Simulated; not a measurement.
# Si2S2Hf2, PBE: a self-consistent calculation at fixed positions

Program: an electronic-structure code (development build), plane waves with its own PAW datasets. The cell is a slab in vacuum. It was generated, and needn't be a real material.

## Input

Lengths are in Å, energies in eV and positions fractional. Keys for the starting density, mixing and convergence are left out.

```yaml
crystal:
  lattice:
    - [8.013428, 0.0, 0.0]
    - [0.021368, -3.536802, 0.0]
    - [0.0, 0.0, 15.800399]
  atoms:
    - { symbol: Si, position: [0.016858, 0.874784, 0.178677] }
    - { symbol: Si, position: [0.007191, 0.532578, 0.05581] }
    - { symbol: S, position: [0.609065, 0.467021, 0.177039] }
    - { symbol: S, position: [0.369205, 0.984563, 0.057866] }
    - { symbol: Hf, position: [0.281758, 0.465877, 0.168575] }
    - { symbol: Hf, position: [0.742411, 0.014369, 0.045557] }
kpoints:
  mp_grid: { grid: [3, 5, 1], shift: [0.5, 0.0, 0.0] }
magnetization:
  spin_polarized: false
scf:
  occupations: { method: fermi_dirac }
  lower_state_search: "off"
hamiltonian:
  pseudopotentials: { kind: paw }
  xc: pbe
basis:
  ecutwfc: 420
```

## Result

- Free energy: -34517.3895 eV per cell, -5752.8983 eV per atom (its zero depends on the PAW datasets)
- Energy extrapolated to zero smearing: -34517.3012 eV per cell
- Valence electrons: 72
- k-points at the start of the run: 8
- Spin: not polarised

Electrons near each atom are the smooth valence density's integral over a sphere (radii in Å: Si 1.40, S 1.32, Hf 1.40). The spheres may overlap, only waves up to 11 Å⁻¹ are summed, and the values aren't ionic charges.

| Atom | Electrons |
|---|---|
| Si 1 | 3.24 |
| Si 2 | 3.26 |
| S 3 | 5.18 |
| S 4 | 5.26 |
| Hf 5 | 23.93 |
| Hf 6 | 23.67 |

Long-wave Fourier components of the smooth valence density, as the integral over the cell of the density times exp(-iG·r), in electrons:

| h k l | d, Å | Re | Im |
|---|---|---|---|
| 0 0 1 | 15.800 | 50.2 | -41.6 |
| 1 0 0 | 8.013 | -7.03 | -0.58 |
| 0 0 2 | 7.900 | 8.94 | -46.4 |
| 1 0 1 | 7.147 | -16.2 | 14.1 |
| 1 0 -1 | 7.147 | 8.04 | 3.45 |
| 1 0 2 | 5.626 | -5.25 | 31.5 |
| 1 0 -2 | 5.626 | 8.56 | 20.3 |
| 0 0 3 | 5.267 | -11.5 | -21.2 |
| 1 0 3 | 4.401 | 17.7 | 31.6 |
| 1 0 -3 | 4.401 | -9.00 | 29.4 |
| 2 0 0 | 4.007 | -34.2 | 5.37 |
| 0 0 4 | 3.950 | -1.85 | -0.63 |
| 2 0 1 | 3.884 | -21.7 | 22.4 |
| 2 0 -1 | 3.884 | -29.0 | -15.1 |

This state isn't known to be the ground state.
